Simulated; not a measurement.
# NaO2Cu, r2SCAN: a self-consistent calculation at fixed positions

Program: an electronic-structure code (development build), plane waves with its own PAW datasets. The cell matches entry 1529687 of the Crystallography Open Database, at 1.004 times its volume per atom.

## Input

Lengths are in Å, energies in eV and positions fractional. Keys for the starting density, mixing and convergence are left out.

```yaml
crystal:
  lattice:
    - [3.17933026, 1.37531364, 0.0]
    - [3.17933026, -1.37531364, 0.0]
    - [3.12548709, 0.0, -5.24992967]
  atoms:
    - { symbol: Na, position: [0.5, 0.5, 0.5] }
    - { symbol: O, position: [0.3334, 0.3334, 0.2227] }
    - { symbol: O, position: [0.6666, 0.6666, 0.7773] }
    - { symbol: Cu, position: [0.0, 0.0, 0.0] }
kpoints:
  mp_grid: { grid: [7, 7, 4], shift: [0.0, 0.0, 0.0] }
magnetization:
  spin_polarized: false
scf:
  occupations: { method: gaussian, width: 0.0107 }
  lower_state_search: "off"
hamiltonian:
  pseudopotentials: { kind: paw }
  xc: r2scan
basis:
  ecutwfc: 500
```

## Result

- Free energy: -9256.4380 eV per cell, -2314.1095 eV per atom (its zero depends on the PAW datasets)
- Energy extrapolated to zero smearing: -9256.4380 eV per cell
- Valence electrons: 40
- k-points at the start of the run: 60
- Spin: not polarised

Electrons near each atom are the smooth valence density's integral over a sphere (radii in Å: Na 1.40, O 0.95, Cu 1.40). The spheres may overlap, only waves up to 11 Å⁻¹ are summed, and the values aren't ionic charges.

| Atom | Electrons |
|---|---|
| Na 1 | 8.43 |
| O 2 | 5.67 |
| O 3 | 5.67 |
| Cu 4 | 19.75 |

Long-wave Fourier components of the smooth valence density, as its integral over the cell times exp(-iG·r), in electrons:

| h k l | d, Å | Re | Im |
|---|---|---|---|
| 0 0 1 | 5.250 | 11.0 | 0.00 |
| 1 1 1 | 3.179 | 15.0 | 0.00 |
| 1 1 0 | 2.732 | 15.9 | 0.00 |
| 1 1 2 | 2.707 | 26.3 | 0.00 |
| 0 0 2 | 2.625 | 12.1 | 0.00 |
| 0 1 0 | 2.457 | 3.09 | 0.00 |
| 1 0 0 | 2.457 | 3.09 | 0.00 |
| 0 1 1 | 2.452 | 11.9 | 0.00 |
| 1 0 1 | 2.452 | 11.9 | 0.00 |
| 0 1 -1 | 2.051 | 21.9 | 0.00 |
| 1 0 -1 | 2.051 | 21.9 | 0.00 |
| 0 1 2 | 2.043 | 7.26 | 0.00 |
| 1 0 2 | 2.043 | 7.26 | 0.00 |
| 1 1 -1 | 2.034 | 0.35 | 0.00 |

This state isn't known to be the ground state.
